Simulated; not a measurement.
# Ge2, a composed functional: a self-consistent calculation at fixed positions

Program: an electronic-structure code (development build), plane waves with its own PAW datasets. The cell is strained, with displaced atoms. It was generated, and needn't be a real material.

## Input

Lengths are in Å, energies in eV and positions fractional. Keys for the starting density, mixing and convergence are left out.

```yaml
crystal:
  lattice:
    - [0.117212, 2.819588, 2.782444]
    - [2.881154, 0.051645, 2.848012]
    - [2.869688, 2.873689, 0.063111]
  atoms:
    - { symbol: Ge, position: [0.97242, 0.007518, 0.945585] }
    - { symbol: Ge, position: [0.128816, 0.296936, 0.292141] }
kpoints:
  mp_grid: { grid: [6, 6, 6], shift: [0.5, 0.5, 0.0] }
magnetization:
  spin_polarized: false
scf:
  occupations: { method: fermi_dirac }
  lower_state_search: "off"
hamiltonian:
  pseudopotentials: { kind: paw }
  xc: { exchange: r2scan, correlation: pbesol }
basis:
  ecutwfc: 500
```

## Result

- Free energy: -8615.6297 eV per cell, -4307.8149 eV per atom (its zero depends on the PAW datasets)
- Energy extrapolated to zero smearing: -8615.6250 eV per cell
- Valence electrons: 28
- k-points at the start of the run: 108
- Spin: not polarised

Electrons near each atom are the smooth valence density's integral over a sphere (radii in Å: Ge 1.40). The spheres may overlap, only waves up to 11 Å⁻¹ are summed, and the values aren't ionic charges.

| Atom | Electrons |
|---|---|
| Ge 1 | 13.24 |
| Ge 2 | 13.24 |

Long-wave Fourier components of the smooth valence density, as its integral over the cell times exp(-iG·r), in electrons:

| h k l | d, Å | Re | Im |
|---|---|---|---|
| 1 1 1 | 3.330 | 7.09 | 14.6 |
| 0 1 0 | 3.250 | 7.21 | -10.2 |
| 0 0 1 | 3.231 | 6.93 | -6.41 |
| 1 0 0 | 3.150 | 16.6 | -5.47 |
| 1 0 1 | 2.819 | -0.09 | 0.16 |
| 0 1 1 | 2.813 | 1.02 | 7.61 |
| 1 1 0 | 2.781 | 0.91 | -2.99 |
| 1 1 2 | 2.030 | 12.4 | 4.86 |
| 1 2 1 | 2.025 | 14.1 | 2.32 |
| 0 1 -1 | 1.982 | 13.8 | -2.93 |
| 2 1 1 | 1.978 | 9.95 | 10.3 |
| 1 -1 0 | 1.955 | 10.5 | 7.79 |
| 1 0 -1 | 1.934 | 10.6 | 4.85 |
| 1 2 2 | 1.735 | 2.25 | -1.49 |

This state isn't known to be the ground state.
